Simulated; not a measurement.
# ErCo5, PBE: a self-consistent calculation at fixed positions

Program: an electronic-structure code (development build), plane waves with its own PAW datasets. The cell matches entry 1524175 of the Crystallography Open Database, at 0.983 times its volume per atom.

## Input

Lengths are in Å, energies in eV and positions fractional. Keys for the starting density, mixing and convergence are left out.

```yaml
crystal:
  lattice:
    - [4.8428427, 0.0, 0.0]
    - [-2.42142135, 4.19402111, 0.0]
    - [0.0, 0.0, 3.97968306]
  atoms:
    - { symbol: Er, position: [0.0, 0.0, 0.0], spin: 3.0 }
    - { symbol: Co, position: [0.5, 0.0, 0.5], spin: 3.0 }
    - { symbol: Co, position: [0.5, 0.5, 0.5], spin: 3.0 }
    - { symbol: Co, position: [0.0, 0.5, 0.5], spin: 3.0 }
    - { symbol: Co, position: [0.3333, 0.6667, 0.0], spin: 3.0 }
    - { symbol: Co, position: [0.6666, 0.3333, 0.0], spin: 3.0 }
kpoints:
  mp_grid: { grid: [4, 4, 5], shift: [0.0, 0.0, 0.0] }
magnetization:
  spin_polarized: true
scf:
  occupations: { method: fermi_dirac }
hamiltonian:
  pseudopotentials: { kind: paw }
  xc: pbe
basis:
  ecutwfc: 420
```

## Result

- Free energy: -37718.5967 eV per cell, -6286.4328 eV per atom (its zero depends on the PAW datasets)
- Energy extrapolated to zero smearing: -37718.4270 eV per cell
- Valence electrons: 107
- k-points at the start of the run: 42 (the crystal's symmetry wasn't imposed)
- Spin: collinear
- Total spin moment of the cell: about 10.1 μB

Electrons near each atom are the smooth valence density's integral over a sphere (radii in Å: Er 1.40, Co 1.39). The spheres may overlap, only waves up to 11 Å⁻¹ are summed, and the values aren't ionic charges. The spin moments are the program's own, from other spheres that don't overlap.

| Atom | Electrons | Spin moment, μB |
|---|---|---|
| Er 1 | 20.06 | 2.57 |
| Co 2 | 17.01 | 1.61 |
| Co 3 | 17.01 | 1.61 |
| Co 4 | 17.01 | 1.61 |
| Co 5 | 16.98 | 1.59 |
| Co 6 | 16.98 | 1.59 |

Long-wave Fourier components of the smooth valence density, as its integral over the cell times exp(-iG·r), in electrons:

| h k l | d, Å | Re | Im |
|---|---|---|---|
| 1 0 0 | 4.194 | -11.6 | 0.00 |
| 1 -1 0 | 4.194 | -11.6 | 0.00 |
| 0 1 0 | 4.194 | -11.5 | 0.00 |
| 0 0 1 | 3.980 | 2.76 | 0.00 |
| 1 0 1 | 2.887 | 14.1 | 0.00 |
| 1 0 -1 | 2.887 | 14.1 | 0.00 |
| 1 -1 1 | 2.887 | 14.1 | 0.00 |
| 1 -1 -1 | 2.887 | 14.1 | 0.00 |
| 0 1 1 | 2.887 | 14.1 | 0.00 |
| 0 1 -1 | 2.887 | 14.1 | 0.00 |
| 2 -1 0 | 2.421 | 23.3 | 0.01 |
| 1 1 0 | 2.421 | 23.3 | 0.01 |
| 1 -2 0 | 2.421 | 23.3 | 0.01 |
| 2 0 0 | 2.097 | 30.5 | -0.01 |

This state isn't known to be the ground state. An open f shell has many self-consistent states, and a run often ends in a higher one.
